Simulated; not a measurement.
# K2BiSbO6, r2SCAN: a self-consistent calculation at fixed positions

Program: an electronic-structure code (development build), plane waves with its own PAW datasets. The cell is a known structure type with other elements put in, then strained and with its atoms displaced. It was generated, and needn't be a real material.

## Input

Lengths are in Å, energies in eV and positions fractional. Keys for the starting density, mixing and convergence are left out.

```yaml
crystal:
  lattice:
    - [2.990347, 1.739285, 4.885935]
    - [-2.99709, 1.742554, 4.888921]
    - [-0.000541, -3.459481, 4.879494]
  atoms:
    - { symbol: K, position: [0.269794, 0.255179, 0.239445] }
    - { symbol: K, position: [0.756389, 0.758739, 0.741463] }
    - { symbol: Bi, position: [0.019485, 0.99165, 0.998106] }
    - { symbol: Sb, position: [0.530862, 0.535177, 0.472734] }
    - { symbol: O, position: [0.791661, 0.686654, 0.27135] }
    - { symbol: O, position: [0.25996, 0.739175, 0.706198] }
    - { symbol: O, position: [0.713454, 0.28468, 0.74151] }
    - { symbol: O, position: [0.271027, 0.293862, 0.727128] }
    - { symbol: O, position: [0.730332, 0.233772, 0.293864] }
    - { symbol: O, position: [0.308508, 0.706613, 0.244702] }
kpoints:
  mp_grid: { grid: [4, 4, 4], shift: [0.5, 0.0, 0.0] }
magnetization:
  spin_polarized: false
scf:
  occupations: { method: gaussian, width: 0.0306 }
  lower_state_search: "off"
hamiltonian:
  pseudopotentials: { kind: paw }
  xc: r2scan
basis:
  ecutwfc: 500
```

## Result

- Free energy: -25403.4736 eV per cell, -2540.3474 eV per atom (its zero depends on the PAW datasets)
- Energy extrapolated to zero smearing: -25403.4723 eV per cell
- Valence electrons: 84
- k-points at the start of the run: 32
- Spin: not polarised

Electrons near each atom are the smooth valence density's integral over a sphere (radii in Å: K 1.40, Bi 1.40, Sb 1.40, O 0.95). The spheres may overlap, only waves up to 11 Å⁻¹ are summed, and the values aren't ionic charges.

| Atom | Electrons |
|---|---|
| K 1 | 7.86 |
| K 2 | 7.86 |
| Bi 3 | 12.52 |
| Sb 4 | 14.30 |
| O 5 | 5.83 |
| O 6 | 5.72 |
| O 7 | 5.67 |
| O 8 | 5.54 |
| O 9 | 5.60 |
| O 10 | 5.70 |

Long-wave Fourier components of the smooth valence density, as its integral over the cell times exp(-iG·r), in electrons:

| h k l | d, Å | Re | Im |
|---|---|---|---|
| 0 1 0 | 4.897 | -6.18 | 2.80 |
| 0 0 1 | 4.896 | -4.84 | -1.83 |
| 1 0 0 | 4.890 | -4.45 | 0.97 |
| 1 1 1 | 4.885 | -3.74 | 2.09 |
| 1 1 0 | 4.247 | 18.2 | -1.29 |
| 0 1 1 | 4.232 | 18.4 | 0.45 |
| 1 0 1 | 4.231 | 18.4 | -2.49 |
| 0 1 -1 | 3.002 | 17.6 | -3.72 |
| 1 0 -1 | 2.999 | 17.0 | -5.02 |
| 1 2 1 | 2.997 | 17.6 | -6.10 |
| 1 -1 0 | 2.994 | 17.6 | -2.39 |
| 2 1 1 | 2.993 | 17.2 | -1.77 |
| 1 1 2 | 2.991 | 18.2 | -3.56 |
| 1 1 -1 | 2.562 | 0.39 | 2.81 |

This state isn't known to be the ground state.
